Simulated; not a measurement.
# Sb2Be2Na2, PBE: a self-consistent calculation at fixed positions

Program: an electronic-structure code (development build), plane waves with its own PAW datasets. The cell is strained, with displaced atoms. It was generated, and needn't be a real material.

## Input

Lengths are in Å, energies in eV and positions fractional. Keys for the starting density, mixing and convergence are left out.

```yaml
crystal:
  lattice:
    - [4.271938, 0.008472, 0.07124]
    - [-2.128632, 3.444237, -0.00242]
    - [0.160221, 0.086219, 9.284006]
  atoms:
    - { symbol: Sb, position: [0.41549, 0.658978, 0.253473] }
    - { symbol: Sb, position: [0.690738, 0.290562, 0.762959] }
    - { symbol: Be, position: [0.378094, 0.724902, 0.735037] }
    - { symbol: Be, position: [0.593851, 0.302686, 0.283639] }
    - { symbol: Na, position: [0.056958, 0.058775, 0.031255] }
    - { symbol: Na, position: [0.986902, 0.990684, 0.481002] }
kpoints:
  mp_grid: { grid: [5, 5, 2], shift: [0.0, 0.0, 0.0] }
magnetization:
  spin_polarized: false
scf:
  occupations: { method: gaussian, width: 0.0687 }
  lower_state_search: "off"
hamiltonian:
  pseudopotentials: { kind: paw }
  xc: pbe
basis:
  ecutwfc: 420
```

## Result

- Free energy: -16125.7649 eV per cell, -2687.6275 eV per atom (its zero depends on the PAW datasets)
- Energy extrapolated to zero smearing: -16125.7642 eV per cell
- Valence electrons: 52
- k-points at the start of the run: 26
- Spin: not polarised

Electrons near each atom are the smooth valence density's integral over a sphere (radii in Å: Sb 1.40, Be 1.31, Na 1.40). The spheres may overlap, only waves up to 11 Å⁻¹ are summed, and the values aren't ionic charges.

| Atom | Electrons |
|---|---|
| Sb 1 | 13.49 |
| Sb 2 | 13.38 |
| Be 3 | 2.12 |
| Be 4 | 2.23 |
| Na 5 | 8.25 |
| Na 6 | 8.28 |

Long-wave Fourier components of the smooth valence density, as the integral over the cell of the density times exp(-iG·r), in electrons:

| h k l | d, Å | Re | Im |
|---|---|---|---|
| 0 0 1 | 9.279 | 0.20 | -2.68 |
| 0 0 2 | 4.639 | -11.3 | 1.58 |
| 1 0 0 | 3.636 | -0.24 | 2.38 |
| 1 -1 0 | 3.624 | 5.67 | 4.38 |
| 0 1 0 | 3.448 | 5.29 | -3.35 |
| 1 0 1 | 3.431 | -14.2 | 0.76 |
| 1 -1 1 | 3.398 | 13.6 | -11.5 |
| 1 -1 -1 | 3.355 | -14.9 | 10.1 |
| 1 0 -1 | 3.342 | 13.1 | -4.98 |
| 0 1 1 | 3.252 | 14.9 | -2.77 |
| 0 1 -1 | 3.212 | -15.9 | -4.53 |
| 0 0 3 | 3.093 | -1.79 | -5.94 |
| 1 0 2 | 2.917 | 21.1 | -6.86 |
| 1 -1 2 | 2.883 | 19.9 | -5.38 |

This state isn't known to be the ground state.
